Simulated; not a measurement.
# Tm2Ru4Ge4, a composed functional: a self-consistent calculation at fixed positions

Program: an electronic-structure code (development build), plane waves with its own PAW datasets. The cell is strained, with displaced atoms. It was generated, and needn't be a real material.

## Input

Lengths are in Å, energies in eV and positions fractional. Keys for the starting density, mixing and convergence are left out.

```yaml
crystal:
  lattice:
    - [-2.165601, 6.453635, 4.947171]
    - [4.321947, -0.01006, 0.008974]
    - [2.145482, 2.105483, -4.896961]
  atoms:
    - { symbol: Tm, position: [0.022468, 0.008652, 0.956903] }
    - { symbol: Tm, position: [0.490249, 0.066034, 0.496745] }
    - { symbol: Ru, position: [0.369439, 0.232042, 0.840082] }
    - { symbol: Ru, position: [0.890813, 0.276695, 0.35028] }
    - { symbol: Ru, position: [0.109258, 0.717737, 0.63781] }
    - { symbol: Ru, position: [0.627653, 0.836156, 0.109508] }
    - { symbol: Ge, position: [0.209675, 0.382621, 0.451237] }
    - { symbol: Ge, position: [0.687392, 0.370511, 0.945273] }
    - { symbol: Ge, position: [0.354251, 0.60795, 0.033374] }
    - { symbol: Ge, position: [0.77419, 0.604294, 0.548286] }
kpoints:
  mp_grid: { grid: [3, 5, 4], shift: [0.5, 0.0, 0.5] }
magnetization:
  spin_polarized: false
scf:
  occupations: { method: fermi_dirac, width: 0.0114 }
  lower_state_search: standard
hamiltonian:
  pseudopotentials: { kind: paw }
  xc: { exchange: r2scan, correlation: pbe }
basis:
  ecutwfc: 500
```

## Result

- Free energy: -66611.5775 eV per cell, -6661.1577 eV per atom (its zero depends on the PAW datasets)
- Energy extrapolated to zero smearing: -66611.5658 eV per cell
- Valence electrons: 166
- k-points at the start of the run: 30
- Spin: not polarised

Electrons near each atom are the smooth valence density's integral over a sphere (radii in Å: Tm 1.40, Ru 1.40, Ge 1.40). The spheres may overlap, only waves up to 11 Å⁻¹ are summed, and the values aren't ionic charges.

| Atom | Electrons |
|---|---|
| Tm 1 | 20.76 |
| Tm 2 | 20.85 |
| Ru 3 | 15.61 |
| Ru 4 | 15.16 |
| Ru 5 | 15.18 |
| Ru 6 | 15.65 |
| Ge 7 | 13.53 |
| Ge 8 | 13.75 |
| Ge 9 | 13.61 |
| Ge 10 | 13.29 |

Long-wave Fourier components of the smooth valence density, as its integral over the cell times exp(-iG·r), in electrons:

| h k l | d, Å | Re | Im |
|---|---|---|---|
| 1 0 0 | 7.881 | -5.39 | -2.54 |
| 0 0 1 | 5.173 | 0.37 | 8.61 |
| 1 0 -1 | 4.914 | -17.9 | -0.85 |
| 0 1 0 | 3.962 | 4.29 | -11.8 |
| 1 -1 -1 | 3.950 | -2.34 | 3.81 |
| 2 0 0 | 3.941 | 7.70 | -2.07 |
| 1 0 1 | 3.907 | 11.7 | 4.61 |
| 1 -1 0 | 3.792 | 0.31 | -5.91 |
| 0 1 1 | 3.772 | 7.60 | 7.60 |
| 2 0 -1 | 3.588 | 0.00 | -5.27 |
| 1 1 0 | 3.333 | -4.50 | 4.02 |
| 2 -1 -1 | 3.331 | 5.86 | -26.6 |
| 2 -1 0 | 3.048 | 27.4 | -4.47 |
| 1 1 1 | 3.034 | 31.2 | -2.46 |

This state isn't known to be the ground state.
